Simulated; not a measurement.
# SiTb, BLYP: a self-consistent calculation at fixed positions

Program: an electronic-structure code (development build), plane waves with its own PAW datasets. The cell is a known structure type with other elements put in, then strained and with its atoms displaced. It was generated, and needn't be a real material.

## Input

Lengths are in Å, energies in eV and positions fractional. Keys for the starting density, mixing and convergence are left out.

```yaml
crystal:
  lattice:
    - [-0.011819, 2.654243, 2.643315]
    - [2.61965, 0.007799, 2.623697]
    - [2.633953, 2.648928, -0.006504]
  atoms:
    - { symbol: Si, position: [0.504884, 0.495452, 0.481754] }
    - { symbol: Tb, position: [0.986432, 0.038141, 0.951375] }
kpoints:
  mp_grid: { grid: [6, 6, 6], shift: [0.5, 0.0, 0.0] }
magnetization:
  spin_polarized: false
scf:
  occupations: { method: fermi_dirac }
  lower_state_search: "off"
hamiltonian:
  pseudopotentials: { kind: paw }
  xc: blyp
basis:
  ecutwfc: 420
```

## Result

- Free energy: -10599.1376 eV per cell, -5299.5688 eV per atom (its zero depends on the PAW datasets)
- Energy extrapolated to zero smearing: -10598.8478 eV per cell
- Valence electrons: 23
- k-points at the start of the run: 108
- Spin: not polarised

Electrons near each atom are the smooth valence density's integral over a sphere (radii in Å: Si 1.40, Tb 1.40). The spheres may overlap, only waves up to 11 Å⁻¹ are summed, and the values aren't ionic charges.

| Atom | Electrons |
|---|---|
| Si 1 | 3.71 |
| Tb 2 | 17.30 |

Long-wave Fourier components of the smooth valence density, as its integral over the cell times exp(-iG·r), in electrons:

| h k l | d, Å | Re | Im |
|---|---|---|---|
| 1 0 0 | 3.061 | 10.6 | 1.06 |
| 0 0 1 | 3.053 | 10.0 | 3.43 |
| 1 1 1 | 3.043 | 10.4 | 1.64 |
| 0 1 0 | 3.031 | 10.2 | -2.85 |
| 1 0 1 | 2.648 | 10.4 | 3.99 |
| 1 1 0 | 2.637 | 11.0 | -1.58 |
| 0 1 1 | 2.633 | 11.1 | 0.80 |
| 2 1 1 | 1.873 | 6.70 | 1.63 |
| 1 0 -1 | 1.872 | 6.71 | -1.51 |
| 1 1 2 | 1.868 | 6.15 | 3.04 |
| 1 -1 0 | 1.866 | 6.48 | 2.22 |
| 0 1 -1 | 1.864 | 5.83 | -3.58 |
| 1 2 1 | 1.854 | 6.75 | -0.62 |
| 2 0 1 | 1.598 | 4.89 | 2.44 |

This state isn't known to be the ground state.
